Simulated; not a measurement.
# NiGa7N8, PBE: a self-consistent calculation at fixed positions

Program: an electronic-structure code (development build), plane waves with its own PAW datasets. The cell is a crystal's, with a point defect. It was generated, and needn't be a real material.

## Input

Lengths are in Å, energies in eV and positions fractional. Keys for the starting density, mixing and convergence are left out.

```yaml
crystal:
  lattice:
    - [0.0, 4.48447502, 4.48447502]
    - [4.48447502, 0.0, 4.48447502]
    - [4.48447502, 4.48447502, 0.0]
  atoms:
    - { symbol: Ni, position: [0.0, 0.0, 0.0], spin: 3.0 }
    - { symbol: Ga, position: [0.0, 0.0, 0.5] }
    - { symbol: Ga, position: [0.0, 0.5, 0.0] }
    - { symbol: Ga, position: [0.0, 0.5, 0.5] }
    - { symbol: Ga, position: [0.5, 0.0, 0.0] }
    - { symbol: Ga, position: [0.5, 0.0, 0.5] }
    - { symbol: Ga, position: [0.5, 0.5, 0.0] }
    - { symbol: Ga, position: [0.5, 0.5, 0.5] }
    - { symbol: "N", position: [0.122958742, 0.122958742, 0.122958742] }
    - { symbol: "N", position: [0.122958742, 0.122958742, 0.631123774] }
    - { symbol: "N", position: [0.122958742, 0.631123774, 0.122958742] }
    - { symbol: "N", position: [0.125, 0.625, 0.625] }
    - { symbol: "N", position: [0.631123774, 0.122958742, 0.122958742] }
    - { symbol: "N", position: [0.625, 0.125, 0.625] }
    - { symbol: "N", position: [0.625, 0.625, 0.125] }
    - { symbol: "N", position: [0.625, 0.625, 0.625] }
kpoints:
  mp_grid: { grid: [4, 4, 4], shift: [0.0, 0.0, 0.0] }
magnetization:
  spin_polarized: true
scf:
  occupations: { method: fermi_dirac }
hamiltonian:
  pseudopotentials: { kind: paw }
  xc: pbe
basis:
  ecutwfc: 420
```

## Result

- Free energy: -35396.6974 eV per cell, -2212.2936 eV per atom (its zero depends on the PAW datasets)
- Energy extrapolated to zero smearing: -35396.6456 eV per cell
- Valence electrons: 149
- k-points at the start of the run: 8
- Spin: collinear
- Total spin moment of the cell: about 2.4 μB

Electrons near each atom are the smooth valence density's integral over a sphere (radii in Å: Ni 1.38, Ga 1.40, N 1.02). The spheres may overlap, only waves up to 11 Å⁻¹ are summed, and the values aren't ionic charges. The spin moments are the program's own, from other spheres that don't overlap.

| Atom | Electrons | Spin moment, μB |
|---|---|---|
| Ni 1 | 18.39 | 1.36 |
| Ga 2 | 13.02 | 0.01 |
| Ga 3 | 13.02 | 0.01 |
| Ga 4 | 13.02 | 0.01 |
| Ga 5 | 13.02 | 0.01 |
| Ga 6 | 13.02 | 0.01 |
| Ga 7 | 13.02 | 0.01 |
| Ga 8 | 13.06 | 0.00 |
| N 9 | 4.96 | 0.16 |
| N 10 | 4.96 | 0.16 |
| N 11 | 4.96 | 0.16 |
| N 12 | 5.02 | 0.00 |
| N 13 | 4.96 | 0.16 |
| N 14 | 5.02 | 0.00 |
| N 15 | 5.02 | 0.00 |
| N 16 | 5.02 | 0.00 |

Long-wave Fourier components of the smooth valence density, as its integral over the cell times exp(-iG·r), in electrons:

| h k l | d, Å | Re | Im |
|---|---|---|---|
| 0 0 1 | 5.178 | 5.13 | 0.27 |
| 0 1 0 | 5.178 | 5.13 | 0.27 |
| 1 0 0 | 5.178 | 5.13 | 0.27 |
| 1 1 1 | 5.178 | 5.13 | -0.27 |
| 0 1 1 | 4.484 | 5.28 | 0.00 |
| 1 0 1 | 4.484 | 5.28 | 0.00 |
| 1 1 0 | 4.484 | 5.28 | 0.00 |
| 0 1 -1 | 3.171 | 4.51 | 0.00 |
| 1 0 -1 | 3.171 | 4.51 | 0.00 |
| 1 1 2 | 3.171 | 4.51 | 0.00 |
| 1 -1 0 | 3.171 | 4.51 | 0.00 |
| 1 2 1 | 3.171 | 4.51 | 0.00 |
| 2 1 1 | 3.171 | 4.51 | 0.00 |
| 0 1 2 | 2.704 | 4.33 | -0.01 |

This state isn't known to be the ground state.
